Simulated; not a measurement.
# YCl6LiCs2, PBE with spin-orbit coupling: a self-consistent calculation at fixed positions

Program: an electronic-structure code (development build), plane waves with its own PAW datasets. The cell is strained, with displaced atoms. It was generated, and needn't be a real material.

## Input

Lengths are in Å, energies in eV and positions fractional. Keys for the starting density, mixing and convergence are left out.

```yaml
crystal:
  lattice:
    - [-0.164648, 5.181029, 5.241256]
    - [5.299526, -0.058082, 5.13469]
    - [5.215093, 4.99003, 0.026351]
  atoms:
    - { symbol: "Y", position: [0.984823, 0.006285, 0.007434] }
    - { symbol: Cl, position: [0.727436, 0.248444, 0.282981] }
    - { symbol: Cl, position: [0.263937, 0.771009, 0.211693] }
    - { symbol: Cl, position: [0.224107, 0.729285, 0.765858] }
    - { symbol: Cl, position: [0.729665, 0.25386, 0.76329] }
    - { symbol: Cl, position: [0.278795, 0.230281, 0.742807] }
    - { symbol: Cl, position: [0.718965, 0.781772, 0.257262] }
    - { symbol: Li, position: [0.499838, 0.49918, 0.495551] }
    - { symbol: Cs, position: [0.243269, 0.246659, 0.253219] }
    - { symbol: Cs, position: [0.719519, 0.746153, 0.771953] }
kpoints:
  mp_grid: { grid: [3, 3, 3], shift: [0.0, 0.0, 0.0] }
magnetization:
  noncollinear: true
  spin_orbit: true
scf:
  occupations: { method: fermi_dirac, width: 0.0319 }
hamiltonian:
  pseudopotentials: { kind: paw_fr }
  xc: pbe
basis:
  ecutwfc: 420
```

## Result

- Free energy: -21902.1781 eV per cell, -2190.2178 eV per atom (its zero depends on the PAW datasets)
- Energy extrapolated to zero smearing: -21902.1781 eV per cell
- Valence electrons: 74
- k-points at the start of the run: 14
- Spin: spinor wavefunctions, with every site's spin moment under 0.01 μB

Electrons near each atom are the smooth valence density's integral over a sphere (radii in Å: Y 1.40, Cl 1.28, Li 1.40, Cs 1.40). The spheres may overlap, only waves up to 11 Å⁻¹ are summed, and the values aren't ionic charges.

| Atom | Electrons |
|---|---|
| Y 1 | 8.86 |
| Cl 2 | 6.24 |
| Cl 3 | 6.28 |
| Cl 4 | 6.23 |
| Cl 5 | 6.27 |
| Cl 6 | 6.25 |
| Cl 7 | 6.27 |
| Li 8 | 2.59 |
| Cs 9 | 6.69 |
| Cs 10 | 6.69 |

Long-wave Fourier components of the smooth valence density, as its integral over the cell times exp(-iG·r), in electrons:

| h k l | d, Å | Re | Im |
|---|---|---|---|
| 1 0 0 | 6.190 | 1.78 | 0.65 |
| 0 1 0 | 6.022 | 8.01 | -0.53 |
| 1 1 1 | 5.939 | 5.12 | -0.10 |
| 0 0 1 | 5.893 | 7.62 | -0.23 |
| 0 1 1 | 5.335 | 9.49 | 0.61 |
| 1 1 0 | 5.173 | 9.36 | 1.03 |
| 1 0 1 | 5.109 | 9.63 | -1.05 |
| 1 -1 0 | 3.780 | 7.33 | 0.38 |
| 1 0 -1 | 3.741 | 7.83 | -0.81 |
| 1 2 1 | 3.687 | 8.08 | -0.53 |
| 2 1 1 | 3.682 | 7.34 | 4.04 |
| 1 1 2 | 3.606 | 7.84 | -0.66 |
| 0 1 -1 | 3.590 | 7.64 | 4.48 |
| 1 -1 -1 | 3.260 | 0.71 | 1.25 |

This state isn't known to be the ground state.
